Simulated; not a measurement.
# BaNbO3, r2SCAN: a self-consistent calculation at fixed positions

Program: an electronic-structure code (development build), plane waves with its own PAW datasets. The cell is strained, with displaced atoms. It was generated, and needn't be a real material.

## Input

Lengths are in Å, energies in eV and positions fractional. Keys for the starting density, mixing and convergence are left out.

```yaml
crystal:
  lattice:
    - [3.99333, 0.016452, -0.000102]
    - [0.016452, 4.048067, 0.016116]
    - [-0.000102, 0.016116, 3.97009]
  atoms:
    - { symbol: Ba, position: [0.499484, 0.497305, 0.51387] }
    - { symbol: Nb, position: [0.999591, 0.989243, 0.002587] }
    - { symbol: O, position: [0.002348, 0.005184, 0.484855] }
    - { symbol: O, position: [0.502425, 0.006257, 0.000155] }
    - { symbol: O, position: [0.997121, 0.501094, 0.002009] }
kpoints:
  mp_grid: { grid: [5, 5, 5], shift: [0.0, 0.5, 0.5] }
magnetization:
  spin_polarized: false
scf:
  occupations: { method: cold, width: 0.0184 }
  lower_state_search: "off"
hamiltonian:
  pseudopotentials: { kind: paw }
  xc: r2scan
basis:
  ecutwfc: 500
```

## Result

- Free energy: -12241.2988 eV per cell, -2448.2598 eV per atom (its zero depends on the PAW datasets)
- Energy extrapolated to zero smearing: -12241.2988 eV per cell
- Valence electrons: 41
- k-points at the start of the run: 63
- Spin: not polarised

Electrons near each atom are the smooth valence density's integral over a sphere (radii in Å: Ba 1.40, Nb 1.40, O 0.95). The spheres may overlap, only waves up to 11 Å⁻¹ are summed, and the values aren't ionic charges.

| Atom | Electrons |
|---|---|
| Ba 1 | 7.46 |
| Nb 2 | 12.19 |
| O 3 | 5.84 |
| O 4 | 5.83 |
| O 5 | 5.81 |

Long-wave Fourier components of the smooth valence density, as the integral over the cell of the density times exp(-iG·r), in electrons:

| h k l | d, Å | Re | Im |
|---|---|---|---|
| 0 1 0 | 4.048 | 8.55 | 0.16 |
| 1 0 0 | 3.993 | 8.55 | 0.10 |
| 0 0 1 | 3.970 | 8.61 | -0.25 |
| 1 1 0 | 2.854 | 5.04 | 0.50 |
| 0 1 1 | 2.846 | 5.02 | -0.26 |
| 1 -1 0 | 2.831 | 4.96 | -0.59 |
| 0 1 -1 | 2.823 | 4.94 | 1.21 |
| 1 0 -1 | 2.816 | 4.93 | 1.07 |
| 1 0 1 | 2.815 | 4.92 | -0.60 |
| 1 1 1 | 2.324 | -8.02 | 0.41 |
| 1 1 -1 | 2.312 | -7.93 | 0.87 |
| 1 -1 -1 | 2.311 | -7.95 | -0.31 |
| 1 -1 1 | 2.299 | -7.89 | -0.76 |
| 0 2 0 | 2.024 | 14.1 | 0.05 |

This state isn't known to be the ground state.
